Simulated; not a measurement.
# OsCaBa2O6, PBE +U with spin-orbit coupling: a self-consistent calculation at fixed positions

Program: an electronic-structure code (development build), plane waves with its own PAW datasets. The cell is a known structure type with other elements put in, at an estimated volume. It was generated, and needn't be a real material.

## Input

Lengths are in Å, energies in eV and positions fractional. Keys for the starting density, mixing and convergence are left out.

```yaml
crystal:
  lattice:
    - [0.0, 4.24215634, 4.24215634]
    - [4.24215634, 0.0, 4.24215634]
    - [4.24215634, 4.24215634, 0.0]
  atoms:
    - { symbol: Os, position: [0.0, 0.0, 0.0] }
    - { symbol: Ca, position: [0.5, 0.5, 0.5] }
    - { symbol: Ba, position: [0.25, 0.25, 0.25] }
    - { symbol: Ba, position: [0.75, 0.75, 0.75] }
    - { symbol: O, position: [0.768731256, 0.231268744, 0.231268744] }
    - { symbol: O, position: [0.231268744, 0.768731256, 0.768731256] }
    - { symbol: O, position: [0.231268744, 0.768731256, 0.231268744] }
    - { symbol: O, position: [0.768731256, 0.231268744, 0.768731256] }
    - { symbol: O, position: [0.231268744, 0.231268744, 0.768731256] }
    - { symbol: O, position: [0.768731256, 0.768731256, 0.231268744] }
kpoints:
  mp_grid: { grid: [4, 4, 4], shift: [0.0, 0.0, 0.0] }
magnetization:
  noncollinear: true
  spin_orbit: true
scf:
  occupations: { method: fermi_dirac, width: 0.0492 }
hamiltonian:
  pseudopotentials: { kind: paw_fr }
  xc: pbe
  hubbard:
    projectors: all-electron-ortho-atomic
    sites: [{ species: Os, l: d, u_eff: 2.1 }]
    double_counting: amf
basis:
  ecutwfc: 420
```

## Result

- Free energy: -28552.2686 eV per cell, -2855.2269 eV per atom (its zero depends on the PAW datasets)
- Energy extrapolated to zero smearing: -28552.2429 eV per cell
- Valence electrons: 82
- k-points at the start of the run: 8
- Spin: spinor wavefunctions, with every site's spin moment under 0.01 μB

Electrons near each atom are the smooth valence density's integral over a sphere (radii in Å: Os 1.40, Ca 1.40, Ba 1.40, O 0.95). The spheres may overlap, only waves up to 11 Å⁻¹ are summed, and the values aren't ionic charges.

| Atom | Electrons |
|---|---|
| Os 1 | 15.45 |
| Ca 2 | 8.79 |
| Ba 3 | 7.33 |
| Ba 4 | 7.33 |
| O 5 | 5.66 |
| O 6 | 5.66 |
| O 7 | 5.66 |
| O 8 | 5.66 |
| O 9 | 5.66 |
| O 10 | 5.66 |

Eigenvalues of the Hubbard occupation matrices (spin and orbital together):

- Os 1 5d: 0.44 0.44 0.45 0.45 0.45 0.45 0.76 0.76 0.76 0.76

Long-wave Fourier components of the smooth valence density, as its integral over the cell times exp(-iG·r), in electrons:

| h k l | d, Å | Re | Im |
|---|---|---|---|
| 0 0 1 | 4.898 | 8.52 | 0.00 |
| 0 1 0 | 4.898 | 8.52 | 0.00 |
| 1 0 0 | 4.898 | 8.52 | 0.00 |
| 1 1 1 | 4.898 | 8.52 | 0.00 |
| 0 1 1 | 4.242 | 18.4 | 0.00 |
| 1 0 1 | 4.242 | 18.4 | 0.00 |
| 1 1 0 | 4.242 | 18.4 | 0.00 |
| 0 1 -1 | 3.000 | 12.8 | 0.00 |
| 1 0 -1 | 3.000 | 12.8 | 0.00 |
| 1 1 2 | 3.000 | 12.8 | 0.00 |
| 1 -1 0 | 3.000 | 12.8 | 0.00 |
| 1 2 1 | 3.000 | 12.8 | 0.00 |
| 2 1 1 | 3.000 | 12.8 | 0.00 |
| 0 1 2 | 2.558 | 1.58 | 0.00 |

A later search on this cell and these settings reached a state 21 meV per atom lower, so the state above isn't the ground state.
